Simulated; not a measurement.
# NiSnTm, PBE +U: a self-consistent calculation at fixed positions

Program: an electronic-structure code (development build), plane waves with its own PAW datasets. The cell is a known structure type with other elements put in, at an estimated volume. It was generated, and needn't be a real material.

## Input

Lengths are in Å, energies in eV and positions fractional. Keys for the starting density, mixing and convergence are left out.

```yaml
crystal:
  lattice:
    - [0.0, 3.21324121, 3.21324121]
    - [3.21324121, 0.0, 3.21324121]
    - [3.21324121, 3.21324121, 0.0]
  atoms:
    - { symbol: Ni, position: [0.25, 0.25, 0.25], spin: 2.0 }
    - { symbol: Sn, position: [0.5, 0.5, 0.5], spin: 0.0 }
    - { symbol: Tm, position: [0.0, 0.0, 0.0], spin: 2.0 }
kpoints:
  mp_grid: { grid: [5, 5, 5], shift: [0.0, 0.0, 0.0] }
magnetization:
  spin_polarized: true
scf:
  occupations: { method: fermi_dirac, width: 0.0444 }
hamiltonian:
  pseudopotentials: { kind: paw }
  xc: pbe
  hubbard:
    projectors: all-electron-ortho-atomic
    sites:
      - { species: Ni, l: d, u_eff: 6.32 }
      - { species: Tm, l: f, u_eff: 3.6 }
basis:
  ecutwfc: 420
```

## Result

- Free energy: -24773.8177 eV per cell, -8257.9392 eV per atom (its zero depends on the PAW datasets)
- Energy extrapolated to zero smearing: -24773.8023 eV per cell
- Valence electrons: 55
- k-points at the start of the run: 63 (the crystal's symmetry wasn't imposed)
- Spin: collinear
- Total spin moment of the cell: about 2.5 μB

Electrons near each atom are the smooth valence density's integral over a sphere (radii in Å: Ni 1.38, Sn 1.40, Tm 1.40). The spheres may overlap, only waves up to 11 Å⁻¹ are summed, and the values aren't ionic charges. The spin moments are the program's own, from other spheres that don't overlap.

| Atom | Electrons | Spin moment, μB |
|---|---|---|
| Ni 1 | 17.55 | 0.98 |
| Sn 2 | 12.41 | 0.01 |
| Tm 3 | 20.85 | 1.47 |

Long-wave Fourier components of the smooth valence density, as the integral over the cell of the density times exp(-iG·r), in electrons:

| h k l | d, Å | Re | Im |
|---|---|---|---|
| 1 1 1 | 3.710 | 7.88 | 14.9 |
| 0 0 1 | 3.710 | 7.87 | -14.9 |
| 0 1 0 | 3.710 | 7.88 | -14.9 |
| 1 0 0 | 3.710 | 7.87 | -14.9 |
| 0 1 1 | 3.213 | 10.9 | 0.00 |
| 1 0 1 | 3.213 | 10.9 | 0.00 |
| 1 1 0 | 3.213 | 10.9 | 0.00 |
| 1 1 2 | 2.272 | 30.7 | 0.00 |
| 1 -1 0 | 2.272 | 30.7 | 0.00 |
| 0 1 -1 | 2.272 | 30.6 | 0.00 |
| 1 0 -1 | 2.272 | 30.7 | 0.00 |
| 1 2 1 | 2.272 | 30.7 | 0.00 |
| 2 1 1 | 2.272 | 30.6 | 0.00 |
| 0 2 1 | 1.938 | 6.32 | 10.3 |

This state isn't known to be the ground state. An open f shell has many self-consistent states, and a run often ends in a higher one.
